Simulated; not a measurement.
# Li4Ir4Si3, PBEsol: a self-consistent calculation at fixed positions

Program: an electronic-structure code (development build), plane waves with its own PAW datasets. The cell is a crystal's, with a point defect. It was generated, and needn't be a real material.

## Input

Lengths are in Å, energies in eV and positions fractional. Keys for the starting density, mixing and convergence are left out.

```yaml
crystal:
  lattice:
    - [-0.031754, 4.975462, 3.392619]
    - [-0.031425, -4.971842, 3.3872]
    - [5.709051, -0.001998, -3.443967]
  atoms:
    - { symbol: Li, position: [0.449577, 0.524864, 0.985321] }
    - { symbol: Li, position: [0.971848, 0.503918, 0.465932] }
    - { symbol: Li, position: [0.014078, 0.498314, 0.016717] }
    - { symbol: Li, position: [0.025566, 0.01367, 0.475742] }
    - { symbol: Ir, position: [0.521601, 0.294873, 0.517552] }
    - { symbol: Ir, position: [0.238593, 0.027079, 0.957502] }
    - { symbol: Ir, position: [0.483095, 0.771215, 0.518345] }
    - { symbol: Ir, position: [0.82863, 0.009265, 0.033309] }
    - { symbol: Si, position: [0.507777, 0.91373, 0.244521] }
    - { symbol: Si, position: [0.849133, 0.736568, 0.799325] }
    - { symbol: Si, position: [0.434379, 0.054435, 0.700091] }
kpoints:
  mp_grid: { grid: [4, 4, 3], shift: [0.0, 0.5, 0.5] }
magnetization:
  spin_polarized: false
scf:
  occupations: { method: fermi_dirac }
  lower_state_search: "off"
hamiltonian:
  pseudopotentials: { kind: paw }
  xc: pbesol
basis:
  ecutwfc: 420
```

## Result

- Free energy: -49871.1964 eV per cell, -4533.7451 eV per atom (its zero depends on the PAW datasets)
- Energy extrapolated to zero smearing: -49871.1438 eV per cell
- Valence electrons: 92
- k-points at the start of the run: 24
- Spin: not polarised

Electrons near each atom are the smooth valence density's integral over a sphere (radii in Å: Li 1.40, Ir 1.40, Si 1.40). The spheres may overlap, only waves up to 11 Å⁻¹ are summed, and the values aren't ionic charges.

| Atom | Electrons |
|---|---|
| Li 1 | 2.79 |
| Li 2 | 2.63 |
| Li 3 | 2.64 |
| Li 4 | 2.76 |
| Ir 5 | 16.14 |
| Ir 6 | 16.26 |
| Ir 7 | 16.37 |
| Ir 8 | 16.17 |
| Si 9 | 3.73 |
| Si 10 | 5.36 |
| Si 11 | 4.98 |

Long-wave Fourier components of the smooth valence density, as its integral over the cell times exp(-iG·r), in electrons:

| h k l | d, Å | Re | Im |
|---|---|---|---|
| 0 0 1 | 5.677 | -0.50 | 5.76 |
| 1 0 -1 | 5.057 | 26.3 | 2.00 |
| 0 1 -1 | 5.053 | 23.5 | -2.49 |
| 1 0 0 | 4.995 | -18.6 | -1.03 |
| 0 1 0 | 4.991 | 25.3 | 0.47 |
| 1 -1 0 | 4.974 | 5.75 | -2.39 |
| 1 -1 -1 | 3.741 | 0.99 | -0.12 |
| 1 -1 1 | 3.741 | 18.0 | 2.90 |
| 1 1 -1 | 3.389 | -3.10 | 2.78 |
| 1 0 -2 | 3.159 | -18.2 | -6.30 |
| 0 1 -2 | 3.158 | 11.7 | -3.27 |
| 1 0 1 | 3.114 | 27.0 | -4.98 |
| 0 1 1 | 3.113 | 17.3 | -0.84 |
| 1 1 -2 | 2.935 | 1.75 | 0.93 |

This state isn't known to be the ground state.
